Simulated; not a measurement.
# CrTe, PBE: a self-consistent calculation at fixed positions

Program: an electronic-structure code (development build), plane waves with its own PAW datasets. The cell is a known structure type with other elements put in, then strained and with its atoms displaced. It was generated, and needn't be a real material.

## Input

Lengths are in Å, energies in eV and positions fractional. Keys for the starting density, mixing and convergence are left out.

```yaml
crystal:
  lattice:
    - [-0.02884, 2.937835, 2.851099]
    - [2.890308, -0.044364, 2.866622]
    - [2.863611, 2.926663, -0.017668]
  atoms:
    - { symbol: Cr, position: [0.98795, 0.023399, 0.012882] }
    - { symbol: Te, position: [0.234322, 0.278812, 0.238984] }
kpoints:
  mp_grid: { grid: [5, 5, 5], shift: [0.5, 0.5, 0.0] }
magnetization:
  spin_polarized: false
scf:
  occupations: { method: fermi_dirac }
  lower_state_search: "off"
hamiltonian:
  pseudopotentials: { kind: paw }
  xc: pbe
basis:
  ecutwfc: 420
```

## Result

- Free energy: -10356.0671 eV per cell, -5178.0336 eV per atom (its zero depends on the PAW datasets)
- Energy extrapolated to zero smearing: -10355.9725 eV per cell
- Valence electrons: 30
- k-points at the start of the run: 63
- Spin: not polarised

Electrons near each atom are the smooth valence density's integral over a sphere (radii in Å: Cr 1.40, Te 1.40). The spheres may overlap, only waves up to 11 Å⁻¹ are summed, and the values aren't ionic charges.

| Atom | Electrons |
|---|---|
| Cr 1 | 13.48 |
| Te 2 | 14.40 |

Long-wave Fourier components of the smooth valence density, as its integral over the cell times exp(-iG·r), in electrons:

| h k l | d, Å | Re | Im |
|---|---|---|---|
| 0 1 0 | 3.386 | 8.12 | -11.7 |
| 1 0 0 | 3.362 | 11.0 | -9.48 |
| 0 0 1 | 3.345 | 10.7 | -11.0 |
| 1 1 1 | 3.318 | 9.98 | 8.65 |
| 1 0 1 | 2.954 | 0.16 | -1.61 |
| 0 1 1 | 2.891 | -0.09 | -1.07 |
| 1 1 0 | 2.868 | 0.11 | 0.08 |
| 1 -1 0 | 2.086 | 12.9 | 3.28 |
| 0 1 -1 | 2.069 | 13.0 | -2.01 |
| 1 1 2 | 2.047 | 12.8 | -1.23 |
| 2 1 1 | 2.046 | 12.9 | 0.00 |
| 1 0 -1 | 2.037 | 12.9 | 1.24 |
| 1 2 1 | 2.035 | 12.5 | -3.17 |
| 1 -1 1 | 1.788 | 7.49 | -3.92 |

This state isn't known to be the ground state.
